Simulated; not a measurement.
# CaMg2As2PBO4, PBE: a self-consistent calculation at fixed positions

Program: an electronic-structure code (development build), plane waves with its own PAW datasets. The cell is a stack of two films. It was generated, and needn't be a real material.

## Input

Lengths are in Å, energies in eV and positions fractional. Keys for the starting density, mixing and convergence are left out.

```yaml
crystal:
  lattice:
    - [4.330212, 0.000688, 0.024971]
    - [2.164493, -3.85838, -0.004896]
    - [0.065395, 0.051116, 11.303578]
  atoms:
    - { symbol: Ca, position: [0.752237, 0.5609, 0.076743] }
    - { symbol: Mg, position: [0.082873, 0.904543, 0.464033] }
    - { symbol: Mg, position: [0.413804, 0.241275, 0.301042] }
    - { symbol: As, position: [0.083274, 0.903937, 0.231306] }
    - { symbol: As, position: [0.421315, 0.235199, 0.533589] }
    - { symbol: P, position: [0.621216, 0.59494, 0.726452] }
    - { symbol: B, position: [0.289865, 0.250722, 0.8081] }
    - { symbol: O, position: [0.930136, 0.498439, 0.814403] }
    - { symbol: O, position: [0.316523, 0.937804, 0.769844] }
    - { symbol: O, position: [0.489346, 0.333608, 0.724187] }
    - { symbol: O, position: [0.446576, 0.228197, 0.927038] }
kpoints:
  mp_grid: { grid: [5, 5, 2], shift: [0.0, 0.5, 0.0] }
magnetization:
  spin_polarized: false
scf:
  occupations: { method: fermi_dirac }
  lower_state_search: "off"
hamiltonian:
  pseudopotentials: { kind: paw }
  xc: pbe
basis:
  ecutwfc: 420
```

## Result

- Free energy: -18561.2228 eV per cell, -1687.3839 eV per atom (its zero depends on the PAW datasets)
- Energy extrapolated to zero smearing: -18561.1461 eV per cell
- Valence electrons: 92
- k-points at the start of the run: 26
- Spin: not polarised

Electrons near each atom are the smooth valence density's integral over a sphere (radii in Å: Ca 1.40, Mg 1.40, As 1.40, P 1.39, B 1.15, O 0.95). The spheres may overlap, only waves up to 11 Å⁻¹ are summed, and the values aren't ionic charges.

| Atom | Electrons |
|---|---|
| Ca 1 | 8.26 |
| Mg 2 | 9.04 |
| Mg 3 | 9.05 |
| As 4 | 14.22 |
| As 5 | 14.06 |
| P 6 | 8.38 |
| B 7 | 5.57 |
| O 8 | 6.04 |
| O 9 | 6.10 |
| O 10 | 6.08 |
| O 11 | 5.66 |

Long-wave Fourier components of the smooth valence density, as its integral over the cell times exp(-iG·r), in electrons:

| h k l | d, Å | Re | Im |
|---|---|---|---|
| 0 0 1 | 11.303 | -8.87 | -0.21 |
| 0 0 2 | 5.651 | -11.3 | 2.59 |
| 0 1 0 | 3.859 | 7.26 | -13.6 |
| 1 0 0 | 3.777 | -9.23 | -16.8 |
| 1 1 0 | 3.776 | 0.17 | 11.4 |
| 0 0 3 | 3.768 | -15.8 | 2.23 |
| 0 1 -1 | 3.662 | -19.8 | 19.8 |
| 0 1 1 | 3.642 | -3.23 | -4.42 |
| 1 0 1 | 3.598 | 1.85 | -0.66 |
| 1 1 1 | 3.587 | -0.84 | -27.3 |
| 1 1 -1 | 3.575 | -10.2 | -1.35 |
| 1 0 -1 | 3.566 | 7.36 | 26.7 |
| 0 1 -2 | 3.200 | -7.38 | -9.89 |
| 0 1 2 | 3.173 | 2.17 | -1.01 |

This state isn't known to be the ground state.
